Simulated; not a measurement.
# Co2La2Si2, PBEsol with spin-orbit coupling: a self-consistent calculation at fixed positions

Program: an electronic-structure code (development build), plane waves with its own PAW datasets. The cell is a known structure type with other elements put in, then strained and with its atoms displaced. It was generated, and needn't be a real material.

## Input

Lengths are in Å, energies in eV and positions fractional. Keys for the starting density, mixing and convergence are left out.

```yaml
crystal:
  lattice:
    - [4.187261, 0.011812, -0.022158]
    - [0.011812, 4.168857, -0.015864]
    - [-0.037131, -0.026584, 7.01248]
  atoms:
    - { symbol: Co, position: [0.926391, 0.942496, 0.023354], spin: 3, spin_axis: [-0.76228, 0.53831, -0.35937] }
    - { symbol: Co, position: [0.453144, 0.45784, 0.050629], spin: 3, spin_axis: [-0.76228, 0.53831, -0.35937] }
    - { symbol: La, position: [0.077774, 0.530006, 0.332324] }
    - { symbol: La, position: [0.583279, 0.9551, 0.658681] }
    - { symbol: Si, position: [0.06512, 0.482385, 0.866485] }
    - { symbol: Si, position: [0.512459, 0.950618, 0.196927] }
kpoints:
  mp_grid: { grid: [4, 4, 3], shift: [0.5, 0.0, 0.0] }
magnetization:
  noncollinear: true
  spin_orbit: true
scf:
  occupations: { method: cold, width: 0.037 }
hamiltonian:
  pseudopotentials: { kind: paw_fr }
  xc: pbesol
basis:
  ecutwfc: 420
```

## Result

- Free energy: -23764.4556 eV per cell, -3960.7426 eV per atom (its zero depends on the PAW datasets)
- Energy extrapolated to zero smearing: -23764.4554 eV per cell
- Valence electrons: 64
- k-points at the start of the run: 48
- Spin: spinor wavefunctions
- Total spin moment of the cell: about (0.2, 0.7, 0.1) μB

Electrons near each atom are the smooth valence density's integral over a sphere (radii in Å: Co 1.39, La 1.40, Si 1.40). The spheres may overlap, only waves up to 11 Å⁻¹ are summed, and the values aren't ionic charges. The spin moments are the program's own, under a smooth weight round each atom that overlaps its neighbours', so an atom can show some of a neighbour's spin and they needn't add up to the total.

| Atom | Electrons | Spin moment (x, y, z), μB |
|---|---|---|
| Co 1 | 16.93 | 0.15, 0.46, 0.10 |
| Co 2 | 17.12 | 0.09, 0.26, 0.06 |
| La 3 | 8.44 | 0.00, -0.01, 0.00 |
| La 4 | 8.21 | 0.00, -0.01, 0.00 |
| Si 5 | 3.63 | 0.00, 0.01, 0.00 |
| Si 6 | 3.78 | 0.00, 0.00, 0.00 |

Long-wave Fourier components of the smooth valence density, as its integral over the cell times exp(-iG·r), in electrons:

| h k l | d, Å | Re | Im |
|---|---|---|---|
| 0 0 1 | 7.012 | 25.1 | -8.31 |
| 1 0 0 | 4.187 | -0.94 | 1.72 |
| 0 1 0 | 4.169 | -0.72 | 4.71 |
| 1 0 -1 | 3.612 | 4.48 | 4.50 |
| 0 1 -1 | 3.595 | -0.53 | -8.09 |
| 1 0 1 | 3.578 | -3.83 | -1.10 |
| 0 1 1 | 3.571 | -0.77 | 8.38 |
| 0 0 2 | 3.506 | 17.5 | -11.6 |
| 1 1 0 | 2.962 | 10.2 | 19.4 |
| 1 -1 0 | 2.946 | 16.8 | 6.54 |
| 1 1 -1 | 2.742 | 16.0 | 18.2 |
| 1 -1 -1 | 2.718 | 26.1 | 4.64 |
| 1 1 1 | 2.716 | 24.0 | 8.91 |
| 1 -1 1 | 2.714 | 24.5 | -4.25 |

This state isn't known to be the ground state.
